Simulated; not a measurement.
# NbC, r2SCAN: a self-consistent calculation at fixed positions

Program: an electronic-structure code (development build), plane waves with its own PAW datasets. The cell is a known structure type with other elements put in, then strained and with its atoms displaced. It was generated, and needn't be a real material.

## Input

Lengths are in Å, energies in eV and positions fractional. Keys for the starting density, mixing and convergence are left out.

```yaml
crystal:
  lattice:
    - [0.038338, 2.192638, 2.186633]
    - [2.216759, 0.016728, 2.208243]
    - [2.217027, 2.214516, 0.01646]
  atoms:
    - { symbol: Nb, position: [0.024235, 0.927616, 0.040792] }
    - { symbol: C, position: [0.5137, 0.530091, 0.454046] }
kpoints:
  mp_grid: { grid: [7, 7, 7], shift: [0.0, 0.0, 0.0] }
magnetization:
  spin_polarized: false
scf:
  occupations: { method: fermi_dirac }
  lower_state_search: "off"
hamiltonian:
  pseudopotentials: { kind: paw }
  xc: r2scan
basis:
  ecutwfc: 500
```

## Result

- Free energy: -4815.9041 eV per cell, -2407.9520 eV per atom (its zero depends on the PAW datasets)
- Energy extrapolated to zero smearing: -4815.8901 eV per cell
- Valence electrons: 17
- k-points at the start of the run: 172
- Spin: not polarised

Electrons near each atom are the smooth valence density's integral over a sphere (radii in Å: Nb 1.40, C 1.06). The spheres may overlap, only waves up to 11 Å⁻¹ are summed, and the values aren't ionic charges.

| Atom | Electrons |
|---|---|
| Nb 1 | 12.03 |
| C 2 | 4.23 |

Long-wave Fourier components of the smooth valence density, as the integral over the cell of the density times exp(-iG·r), in electrons:

| h k l | d, Å | Re | Im |
|---|---|---|---|
| 1 1 1 | 2.561 | 3.54 | 0.23 |
| 0 0 1 | 2.535 | 3.42 | -2.00 |
| 0 1 0 | 2.535 | 2.99 | 2.84 |
| 1 0 0 | 2.502 | 3.39 | -0.66 |
| 0 1 1 | 2.197 | 5.88 | 1.02 |
| 1 0 1 | 2.195 | 5.55 | -1.41 |
| 1 1 0 | 2.189 | 5.66 | 0.86 |
| 1 1 2 | 1.567 | 2.52 | -0.23 |
| 1 2 1 | 1.564 | 2.34 | 0.84 |
| 0 1 -1 | 1.552 | 1.99 | 0.98 |
| 2 1 1 | 1.548 | 2.43 | -0.24 |
| 1 -1 0 | 1.539 | 2.12 | -1.01 |
| 1 0 -1 | 1.537 | 2.39 | -0.02 |
| 1 2 2 | 1.337 | 0.89 | 0.25 |

This state isn't known to be the ground state.
